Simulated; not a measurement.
# In2Hf4Ge4, PBE0: a self-consistent calculation at fixed positions

Program: an electronic-structure code (development build), plane waves with its own PAW datasets. The cell is a known structure type with other elements put in, then strained and with its atoms displaced. It was generated, and needn't be a real material.

## Input

Lengths are in Å, energies in eV and positions fractional. Keys for the starting density, mixing and convergence are left out.

```yaml
crystal:
  lattice:
    - [6.926076, -0.028258, 0.06238]
    - [-0.028258, 7.003815, 0.021374]
    - [0.036135, 0.012381, 4.049322]
  atoms:
    - { symbol: In, position: [0.009305, 0.996936, 0.002015] }
    - { symbol: In, position: [0.48164, 0.502457, 0.010587] }
    - { symbol: Hf, position: [0.186571, 0.674218, 0.459755] }
    - { symbol: Hf, position: [0.305027, 0.180549, 0.538465] }
    - { symbol: Hf, position: [0.818916, 0.321659, 0.515272] }
    - { symbol: Hf, position: [0.666757, 0.814796, 0.51455] }
    - { symbol: Ge, position: [0.370174, 0.865905, 0.946086] }
    - { symbol: Ge, position: [0.101689, 0.392844, 0.066889] }
    - { symbol: Ge, position: [0.58355, 0.1178, 0.018114] }
    - { symbol: Ge, position: [0.866145, 0.623235, 0.004504] }
kpoints:
  mp_grid: { grid: [2, 2, 3], shift: [0, 0, 0] }
magnetization:
  spin_polarized: false
scf:
  occupations: { method: cold, width: 0.0866 }
hamiltonian:
  pseudopotentials: { kind: paw }
  xc: pbe0
basis:
  ecutwfc: 420
```

## Result

The hybrid ran on the mesh above. Its free energy and density were then corrected to a 3×3×5 mesh, by adding the change that a PBE run showed between the two meshes.

- Free energy: -91263.6853 eV per cell, -9126.3685 eV per atom (its zero depends on the PAW datasets)
- Valence electrons: 186
- k-points at the start of the run: 8
- Spin: not polarised

Electrons near each atom are the smooth valence density's integral over a sphere (radii in Å: In 1.40, Hf 1.40, Ge 1.40). The spheres may overlap, only waves up to 11 Å⁻¹ are summed, and the values aren't ionic charges.

| Atom | Electrons |
|---|---|
| In 1 | 11.56 |
| In 2 | 11.63 |
| Hf 3 | 23.96 |
| Hf 4 | 23.86 |
| Hf 5 | 23.80 |
| Hf 6 | 23.85 |
| Ge 7 | 13.43 |
| Ge 8 | 13.38 |
| Ge 9 | 13.21 |
| Ge 10 | 13.27 |

Long-wave Fourier components of the smooth valence density, as its integral over the cell times exp(-iG·r), in electrons:

| h k l | d, Å | Re | Im |
|---|---|---|---|
| 0 1 0 | 7.003 | -2.99 | 2.32 |
| 1 0 0 | 6.925 | -1.72 | -5.14 |
| 1 -1 0 | 4.945 | -20.7 | 1.43 |
| 1 1 0 | 4.904 | -21.3 | -5.75 |
| 0 0 1 | 4.049 | -18.3 | 0.40 |
| 1 0 1 | 3.523 | -3.00 | -8.65 |
| 0 1 1 | 3.515 | 3.31 | 11.6 |
| 0 2 0 | 3.502 | -28.7 | -1.60 |
| 0 1 -1 | 3.496 | -1.87 | -7.51 |
| 1 0 -1 | 3.468 | 2.11 | 7.51 |
| 2 0 0 | 3.462 | -26.3 | -0.73 |
| 1 1 1 | 3.149 | 16.7 | 0.36 |
| 1 -1 1 | 3.146 | 12.2 | -0.69 |
| 1 -2 0 | 3.135 | 28.1 | -3.47 |

This state isn't known to be the ground state.
